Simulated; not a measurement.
# Sm2Bi2, a composed functional: a self-consistent calculation at fixed positions

Program: an electronic-structure code (development build), plane waves with its own PAW datasets. The cell is strained, with displaced atoms. It was generated, and needn't be a real material.

## Input

Lengths are in Å, energies in eV and positions fractional. Keys for the starting density, mixing and convergence are left out.

```yaml
crystal:
  lattice:
    - [-3.164182, 6.239256, 3.166297]
    - [3.167229, -0.022426, 3.214195]
    - [3.164859, 3.129995, -0.020056]
  atoms:
    - { symbol: Sm, position: [0.985895, 0.005028, 0.026033] }
    - { symbol: Sm, position: [0.488353, 0.493017, 0.019143] }
    - { symbol: Bi, position: [0.248635, 0.77425, 0.467579] }
    - { symbol: Bi, position: [0.767644, 0.262504, 0.486057] }
kpoints:
  mp_grid: { grid: [3, 5, 5], shift: [0.0, 0.0, 0.5] }
magnetization:
  spin_polarized: false
scf:
  occupations: { method: fermi_dirac }
  lower_state_search: "off"
hamiltonian:
  pseudopotentials: { kind: paw }
  xc:
    exchange: { pbe: { weight: 1.0, kappa: 0.725, mu: 0.1135 } }
    correlation: lyp
basis:
  ecutwfc: 420
```

## Result

- Free energy: -40600.6183 eV per cell, -10150.1546 eV per atom (its zero depends on the PAW datasets)
- Energy extrapolated to zero smearing: -40599.7867 eV per cell
- Valence electrons: 62
- k-points at the start of the run: 38
- Spin: not polarised

Electrons near each atom are the smooth valence density's integral over a sphere (radii in Å: Sm 1.40, Bi 1.40). The spheres may overlap, only waves up to 11 Å⁻¹ are summed, and the values aren't ionic charges.

| Atom | Electrons |
|---|---|
| Sm 1 | 13.74 |
| Sm 2 | 13.68 |
| Bi 3 | 13.09 |
| Bi 4 | 13.10 |

Long-wave Fourier components of the smooth valence density, as its integral over the cell times exp(-iG·r), in electrons:

| h k l | d, Å | Re | Im |
|---|---|---|---|
| 1 0 0 | 7.282 | 1.58 | 0.14 |
| 0 1 0 | 3.876 | 0.76 | -0.90 |
| 0 1 1 | 3.815 | 0.26 | -1.24 |
| 1 0 1 | 3.801 | -2.33 | -0.52 |
| 1 -1 0 | 3.678 | 1.29 | 0.30 |
| 0 0 1 | 3.674 | 1.26 | -5.72 |
| 1 1 1 | 3.643 | 1.26 | -0.72 |
| 2 0 0 | 3.641 | 1.21 | 5.25 |
| 1 1 0 | 3.212 | 35.1 | -1.24 |
| 1 -1 -1 | 3.165 | 34.4 | 2.52 |
| 2 0 1 | 3.130 | 34.2 | 1.06 |
| 1 0 -1 | 2.928 | -0.13 | 0.49 |
| 2 -1 0 | 2.899 | -2.51 | 0.85 |
| 2 1 1 | 2.890 | -2.10 | -0.60 |

This state isn't known to be the ground state.
